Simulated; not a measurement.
# As2Mg2CuF8, r2SCAN: a self-consistent calculation at fixed positions

Program: an electronic-structure code (development build), plane waves with its own PAW datasets. The cell is a known structure type with other elements put in, at an estimated volume. It was generated, and needn't be a real material.

## Input

Lengths are in Å, energies in eV and positions fractional. Keys for the starting density, mixing and convergence are left out.

```yaml
crystal:
  lattice:
    - [5.323421, 0.0, 0.0]
    - [0.398023, 6.987952, 0.0]
    - [-2.085292, -1.79539, 4.814131]
  atoms:
    - { symbol: As, position: [0.8647, 0.2761, 0.138] }
    - { symbol: As, position: [0.1353, 0.7239, 0.862] }
    - { symbol: Mg, position: [0.2303, 0.1857, 0.7357] }
    - { symbol: Mg, position: [0.7697, 0.8143, 0.2643] }
    - { symbol: Cu, position: [0.5, 0.5, 0.5] }
    - { symbol: F, position: [0.6336, 0.1554, 0.7986] }
    - { symbol: F, position: [0.3664, 0.8446, 0.2014] }
    - { symbol: F, position: [0.1838, 0.3332, 0.129] }
    - { symbol: F, position: [0.8162, 0.6668, 0.871] }
    - { symbol: F, position: [0.733, 0.5045, 0.2921] }
    - { symbol: F, position: [0.267, 0.4955, 0.7079] }
    - { symbol: F, position: [0.9082, 0.1212, 0.3429] }
    - { symbol: F, position: [0.0918, 0.8788, 0.6571] }
kpoints:
  mp_grid: { grid: [4, 3, 4], shift: [0.5, 0.0, 0.5] }
magnetization:
  spin_polarized: false
scf:
  occupations: { method: fermi_dirac, width: 0.0333 }
  lower_state_search: "off"
hamiltonian:
  pseudopotentials: { kind: paw }
  xc: r2scan
basis:
  ecutwfc: 500
```

## Result

- Free energy: -26682.1739 eV per cell, -2052.4749 eV per atom (its zero depends on the PAW datasets)
- Energy extrapolated to zero smearing: -26682.1662 eV per cell
- Valence electrons: 125
- k-points at the start of the run: 24
- Spin: not polarised

Electrons near each atom are the smooth valence density's integral over a sphere (radii in Å: As 1.40, Mg 1.40, Cu 1.40, F 0.96). The spheres may overlap, only waves up to 11 Å⁻¹ are summed, and the values aren't ionic charges.

| Atom | Electrons |
|---|---|
| As 1 | 15.83 |
| As 2 | 15.83 |
| Mg 3 | 9.03 |
| Mg 4 | 9.03 |
| Cu 5 | 18.61 |
| F 6 | 6.83 |
| F 7 | 6.83 |
| F 8 | 6.83 |
| F 9 | 6.83 |
| F 10 | 6.84 |
| F 11 | 6.84 |
| F 12 | 6.85 |
| F 13 | 6.85 |

Long-wave Fourier components of the smooth valence density, as its integral over the cell times exp(-iG·r), in electrons:

| h k l | d, Å | Re | Im |
|---|---|---|---|
| 0 1 0 | 6.547 | -18.0 | 0.00 |
| 1 0 0 | 4.915 | 7.24 | 0.00 |
| 0 0 1 | 4.814 | -0.21 | 0.00 |
| 0 1 -1 | 4.751 | 18.0 | 0.00 |
| 1 0 -1 | 4.369 | -7.78 | 0.00 |
| 1 1 -1 | 4.126 | 9.86 | 0.00 |
| 1 -1 0 | 4.099 | 11.3 | 0.00 |
| 1 1 0 | 3.782 | 20.6 | 0.00 |
| 0 1 1 | 3.359 | 2.04 | 0.00 |
| 0 2 -1 | 3.295 | -58.2 | 0.00 |
| 1 -1 -1 | 3.285 | -47.3 | 0.00 |
| 0 2 0 | 3.274 | -12.7 | 0.00 |
| 1 2 -1 | 2.991 | 18.6 | 0.00 |
| 1 -1 1 | 2.979 | -9.17 | 0.00 |

This state isn't known to be the ground state.
